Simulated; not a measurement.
# SeCPH5, CAM-B3LYP: a self-consistent calculation at fixed positions

Program: an electronic-structure code (development build), plane waves with its own PAW datasets. The system is an isolated atom, molecule or cluster in a periodic box.

## Input

Lengths are in Å, energies in eV and positions fractional. Keys for the starting density, mixing and convergence are left out.

```yaml
crystal:
  lattice:
    - [15.715077, 0.0, 0.0]
    - [0.0, 14.029408, 0.0]
    - [0.0, 0.0, 15.668669]
  atoms:
    - { symbol: Se, position: [0.391320504, 0.499738508, 0.538451811] }
    - { symbol: C, position: [0.508917946, 0.513469766, 0.529453116] }
    - { symbol: P, position: [0.533430049, 0.553127632, 0.413565167] }
    - { symbol: H, position: [0.381534632, 0.427377001, 0.617335327] }
    - { symbol: H, position: [0.528925134, 0.572622999, 0.573186127] }
    - { symbol: H, position: [0.537754344, 0.447176691, 0.540408311] }
    - { symbol: H, position: [0.525111459, 0.459669422, 0.382664673] }
    - { symbol: H, position: [0.618465368, 0.543926289, 0.426006095] }
kpoints:
  mp_grid: { grid: [1, 1, 1], shift: [0, 0, 0] }
magnetization:
  spin_polarized: false
scf:
  occupations: { method: fermi_dirac }
hamiltonian:
  pseudopotentials: { kind: paw }
  xc: cam_b3lyp
basis:
  ecutwfc: 420
```

## Result

- Free energy: -6572.9227 eV per cell, -821.6153 eV per atom (its zero depends on the PAW datasets)
- Valence electrons: 30
- k-points at the start of the run: 1
- Spin: not polarised

Electrons near each atom are the smooth valence density's integral over a sphere (radii in Å: Se 1.40, C 1.06, P 1.39, H 0.66). The spheres may overlap, only waves up to 11 Å⁻¹ are summed, and the values aren't ionic charges.

| Atom | Electrons |
|---|---|
| Se 1 | 15.28 |
| C 2 | 4.39 |
| P 3 | 5.07 |
| H 4 | 0.62 |
| H 5 | 0.84 |
| H 6 | 0.93 |
| H 7 | 0.76 |
| H 8 | 0.80 |

Long-wave Fourier components of the smooth valence density, as its integral over the cell times exp(-iG·r), in electrons:

| h k l | d, Å | Re | Im |
|---|---|---|---|
| 1 0 0 | 15.715 | -25.1 | -8.26 |
| 0 0 1 | 15.669 | -27.4 | 2.19 |
| 0 1 0 | 14.029 | -28.6 | 1.62 |
| 1 0 1 | 11.096 | 26.4 | 6.59 |
| 1 0 -1 | 11.096 | 19.4 | 9.31 |
| 1 1 0 | 10.466 | 23.2 | 6.56 |
| 1 -1 0 | 10.466 | 24.7 | 9.71 |
| 0 1 1 | 10.452 | 27.0 | -3.69 |
| 0 1 -1 | 10.452 | 25.4 | 0.86 |
| 1 1 1 | 8.703 | -25.3 | -4.96 |
| 1 1 -1 | 8.703 | -17.2 | -7.97 |
| 1 -1 1 | 8.703 | -25.1 | -7.76 |
| 1 -1 -1 | 8.703 | -19.9 | -10.6 |
| 2 0 0 | 7.857 | 13.3 | 11.6 |

This state isn't known to be the ground state.
